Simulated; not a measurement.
# Ni2Si2Dy, r2SCAN: a self-consistent calculation at fixed positions

Program: an electronic-structure code (development build), plane waves with its own PAW datasets. The cell is a known structure type with other elements put in, then strained and with its atoms displaced. It was generated, and needn't be a real material.

## Input

Lengths are in Å, energies in eV and positions fractional. Keys for the starting density, mixing and convergence are left out.

```yaml
crystal:
  lattice:
    - [0.145166, 4.005565, -0.193498]
    - [3.828903, 0.145166, 0.029757]
    - [1.950357, 2.313869, -4.971872]
  atoms:
    - { symbol: Ni, position: [0.774466, 0.206755, 0.536588], spin: 2.0 }
    - { symbol: Ni, position: [0.289838, 0.771286, 0.489353], spin: 2.0 }
    - { symbol: Si, position: [0.39036, 0.435653, 0.246605], spin: 0.0 }
    - { symbol: Si, position: [0.651554, 0.571469, 0.736464], spin: 0.0 }
    - { symbol: Dy, position: [0.892154, 0.95293, 0.067694], spin: 5.0 }
kpoints:
  mp_grid: { grid: [5, 5, 4], shift: [0.5, 0.5, 0.5] }
magnetization:
  spin_polarized: true
scf:
  occupations: { method: cold, width: 0.0151 }
hamiltonian:
  pseudopotentials: { kind: paw }
  xc: r2scan
basis:
  ecutwfc: 500
```

## Result

- Free energy: -23588.8458 eV per cell, -4717.7692 eV per atom (its zero depends on the PAW datasets)
- Energy extrapolated to zero smearing: -23588.8458 eV per cell
- Valence electrons: 64
- k-points at the start of the run: 50
- Spin: collinear
- Total spin moment of the cell: about 5.0 μB

Electrons near each atom are the smooth valence density's integral over a sphere (radii in Å: Ni 1.38, Si 1.40, Dy 1.40). The spheres may overlap, only waves up to 11 Å⁻¹ are summed, and the values aren't ionic charges. The spin moments are the program's own, from other spheres that don't overlap.

| Atom | Electrons | Spin moment, μB |
|---|---|---|
| Ni 1 | 18.17 | 0.02 |
| Ni 2 | 18.20 | 0.04 |
| Si 3 | 3.97 | 0.00 |
| Si 4 | 3.96 | -0.01 |
| Dy 5 | 17.99 | 4.90 |

Long-wave Fourier components of the smooth valence density, as its integral over the cell times exp(-iG·r), in electrons:

| h k l | d, Å | Re | Im |
|---|---|---|---|
| 0 0 1 | 4.872 | -17.0 | -4.17 |
| 1 0 1 | 3.820 | 8.59 | 4.76 |
| 0 1 0 | 3.582 | 16.3 | 4.57 |
| 1 0 0 | 3.567 | 7.26 | 9.45 |
| 0 1 1 | 3.532 | 11.1 | -1.80 |
| 1 1 1 | 2.867 | -13.9 | 11.8 |
| 1 -1 0 | 2.659 | -12.6 | 10.9 |
| 1 0 2 | 2.647 | 18.2 | -4.23 |
| 1 1 2 | 2.532 | 34.1 | -5.92 |
| 0 1 -1 | 2.500 | 0.11 | 5.78 |
| 0 1 2 | 2.450 | 7.52 | -5.26 |
| 0 0 2 | 2.436 | 28.8 | -11.8 |
| 1 -1 1 | 2.416 | 32.4 | -8.47 |
| 1 1 0 | 2.414 | 29.3 | 5.40 |

This state isn't known to be the ground state. An open f shell has many self-consistent states, and a run often ends in a higher one.
